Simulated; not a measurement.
# NGeCa3, a composed functional: a self-consistent calculation at fixed positions

Program: an electronic-structure code (development build), plane waves with its own PAW datasets. The cell is a known structure type with other elements put in, at an estimated volume. It was generated, and needn't be a real material.

## Input

Lengths are in Å, energies in eV and positions fractional. Keys for the starting density, mixing and convergence are left out.

```yaml
crystal:
  lattice:
    - [4.815301, 0.0, 0.0]
    - [0.0, 4.815301, 0.0]
    - [0.0, 0.0, 4.815301]
  atoms:
    - { symbol: "N", position: [0.0, 0.0, 0.0] }
    - { symbol: Ge, position: [0.5, 0.5, 0.5] }
    - { symbol: Ca, position: [0.0, 0.5, 0.5] }
    - { symbol: Ca, position: [0.5, 0.0, 0.5] }
    - { symbol: Ca, position: [0.5, 0.5, 0.0] }
kpoints:
  mp_grid: { grid: [4, 4, 4], shift: [0.5, 0.5, 0.5] }
magnetization:
  spin_polarized: false
scf:
  occupations: { method: fermi_dirac }
  lower_state_search: "off"
hamiltonian:
  pseudopotentials: { kind: paw }
  xc: { exchange: { rpw86: 0.57, rpbe: 0.43 }, correlation: lyp }
basis:
  ecutwfc: 420
```

## Result

- Free energy: -10189.1613 eV per cell, -2037.8323 eV per atom (its zero depends on the PAW datasets)
- Energy extrapolated to zero smearing: -10189.1020 eV per cell
- Valence electrons: 49
- k-points at the start of the run: 4
- Spin: not polarised

Electrons near each atom are the smooth valence density's integral over a sphere (radii in Å: N 1.02, Ge 1.40, Ca 1.40). The spheres may overlap, only waves up to 11 Å⁻¹ are summed, and the values aren't ionic charges.

| Atom | Electrons |
|---|---|
| N 1 | 4.33 |
| Ge 2 | 13.91 |
| Ca 3 | 8.81 |
| Ca 4 | 8.81 |
| Ca 5 | 8.81 |

Long-wave Fourier components of the smooth valence density, as its integral over the cell times exp(-iG·r), in electrons:

| h k l | d, Å | Re | Im |
|---|---|---|---|
| 0 0 1 | 4.815 | -15.2 | 0.00 |
| 0 1 0 | 4.815 | -15.2 | 0.00 |
| 1 0 0 | 4.815 | -15.2 | 0.00 |
| 0 1 1 | 3.405 | 8.32 | 0.00 |
| 0 1 -1 | 3.405 | 8.32 | 0.00 |
| 1 0 1 | 3.405 | 8.32 | 0.00 |
| 1 0 -1 | 3.405 | 8.32 | 0.00 |
| 1 1 0 | 3.405 | 8.32 | 0.00 |
| 1 -1 0 | 3.405 | 8.32 | 0.00 |
| 1 1 1 | 2.780 | 9.72 | 0.00 |
| 1 1 -1 | 2.780 | 9.72 | 0.00 |
| 1 -1 1 | 2.780 | 9.72 | 0.00 |
| 1 -1 -1 | 2.780 | 9.72 | 0.00 |
| 0 0 2 | 2.408 | 24.7 | 0.00 |

This state isn't known to be the ground state.
